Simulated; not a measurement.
# PdS2Ag2, a composed functional: a self-consistent calculation at fixed positions

Program: an electronic-structure code (development build), plane waves with its own PAW datasets. The cell is a known structure type with other elements put in, at an estimated volume. It was generated, and needn't be a real material.

## Input

Lengths are in Å, energies in eV and positions fractional. Keys for the starting density, mixing and convergence are left out.

```yaml
crystal:
  lattice:
    - [0.0, 3.343726, 0.0]
    - [5.063587, 0.0, 0.0]
    - [2.531793, 1.671863, -5.501122]
  atoms:
    - { symbol: Pd, position: [0.0, 0.0, 0.0], spin: 1.0 }
    - { symbol: S, position: [0.3627, 0.8627, 0.2746] }
    - { symbol: S, position: [0.6373, 0.1373, 0.7254] }
    - { symbol: Ag, position: [0.35758, 0.35758, 0.28484] }
    - { symbol: Ag, position: [0.64242, 0.64242, 0.71516] }
kpoints:
  mp_grid: { grid: [3, 2, 2], shift: [0, 0, 0] }
magnetization:
  spin_polarized: true
scf:
  occupations: { method: fermi_dirac }
hamiltonian:
  pseudopotentials: { kind: paw }
  xc:
    exchange: pbe
    correlation: pbe
    exx: { coeff: 0.143, omega: 0.339 }
basis:
  ecutwfc: 420
```

## Result

The hybrid ran on the mesh above. Its free energy and density were then corrected to a 6×4×3 mesh, by adding the change that a PBE run showed between the two meshes.

- Free energy: -23964.2782 eV per cell, -4792.8556 eV per atom (its zero depends on the PAW datasets)
- Valence electrons: 68
- k-points at the start of the run: 6
- Spin: collinear, with every site's spin moment under 0.01 μB

Electrons near each atom are the smooth valence density's integral over a sphere (radii in Å: Pd 1.40, S 1.32, Ag 1.40). The spheres may overlap, only waves up to 11 Å⁻¹ are summed, and the values aren't ionic charges.

| Atom | Electrons |
|---|---|
| Pd 1 | 17.79 |
| S 2 | 5.59 |
| S 3 | 5.59 |
| Ag 4 | 17.95 |
| Ag 5 | 17.95 |

Long-wave Fourier components of the smooth valence density, as its integral over the cell times exp(-iG·r), in electrons:

| h k l | d, Å | Re | Im |
|---|---|---|---|
| 0 0 1 | 5.501 | 6.95 | 0.00 |
| 0 1 0 | 4.600 | 0.54 | 0.00 |
| 0 1 1 | 4.600 | 0.54 | 0.00 |
| 1 0 0 | 3.199 | -8.06 | 0.00 |
| 1 0 1 | 3.199 | -8.06 | 0.00 |
| 0 1 2 | 2.970 | 29.7 | 0.00 |
| 0 1 -1 | 2.970 | 29.7 | 0.00 |
| 1 1 1 | 2.790 | 30.3 | 0.00 |
| 1 -1 0 | 2.790 | 30.3 | 0.00 |
| 0 0 2 | 2.751 | -14.8 | 0.00 |
| 0 2 1 | 2.532 | 35.5 | 0.00 |
| 1 1 0 | 2.489 | 5.67 | 0.00 |
| 1 1 2 | 2.489 | 5.67 | 0.00 |
| 1 -1 1 | 2.489 | 5.67 | 0.00 |

This state isn't known to be the ground state.
